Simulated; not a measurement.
# Ag2InLi, a composed functional: a self-consistent calculation at fixed positions

Program: an electronic-structure code (development build), plane waves with its own PAW datasets. The cell is disordered. It was generated, and needn't be a real material.

## Input

Lengths are in Å, energies in eV and positions fractional. Keys for the starting density, mixing and convergence are left out.

```yaml
crystal:
  lattice:
    - [4.595804, -0.800282, -0.316802]
    - [-0.458751, 4.382822, -0.38127]
    - [-0.43181, -0.521388, 3.722549]
  atoms:
    - { symbol: Ag, position: [0.96425, 0.408533, 0.005594] }
    - { symbol: Ag, position: [0.544875, 0.039098, 0.29111] }
    - { symbol: In, position: [0.411931, 0.564919, 0.642011] }
    - { symbol: Li, position: [0.971113, 0.828742, 0.609726] }
kpoints:
  mp_grid: { grid: [4, 5, 5], shift: [0.0, 0.0, 0.5] }
magnetization:
  spin_polarized: false
scf:
  occupations: { method: fermi_dirac, width: 0.0118 }
  lower_state_search: "off"
hamiltonian:
  pseudopotentials: { kind: paw }
  xc: { exchange: r2scan, correlation: pbe }
basis:
  ecutwfc: 500
```

## Result

- Free energy: -21023.5643 eV per cell, -5255.8911 eV per atom (its zero depends on the PAW datasets)
- Energy extrapolated to zero smearing: -21023.5641 eV per cell
- Valence electrons: 54
- k-points at the start of the run: 51
- Spin: not polarised

Electrons near each atom are the smooth valence density's integral over a sphere (radii in Å: Ag 1.40, In 1.40, Li 1.40). The spheres may overlap, only waves up to 11 Å⁻¹ are summed, and the values aren't ionic charges.

| Atom | Electrons |
|---|---|
| Ag 1 | 18.16 |
| Ag 2 | 18.17 |
| In 3 | 11.62 |
| Li 4 | 2.92 |

Long-wave Fourier components of the smooth valence density, as the integral over the cell of the density times exp(-iG·r), in electrons:

| h k l | d, Å | Re | Im |
|---|---|---|---|
| 1 0 0 | 4.393 | -5.90 | 3.03 |
| 0 1 0 | 4.114 | -5.69 | -6.18 |
| 1 -1 0 | 3.610 | -21.3 | 11.0 |
| 0 0 1 | 3.606 | 3.48 | -6.11 |
| 1 0 -1 | 3.155 | 12.1 | -3.36 |
| 0 1 -1 | 3.154 | -3.54 | 7.41 |
| 1 1 0 | 2.626 | -10.7 | 0.17 |
| 1 -1 1 | 2.614 | -13.7 | 16.3 |
| 1 0 1 | 2.524 | 20.8 | 10.1 |
| 1 1 -1 | 2.514 | -12.8 | -25.5 |
| 1 -1 -1 | 2.493 | -7.75 | -12.8 |
| 0 1 1 | 2.415 | -13.9 | -20.9 |
| 2 -1 0 | 2.247 | 0.47 | -8.32 |
| 2 0 0 | 2.197 | 20.3 | 4.37 |

This state isn't known to be the ground state.
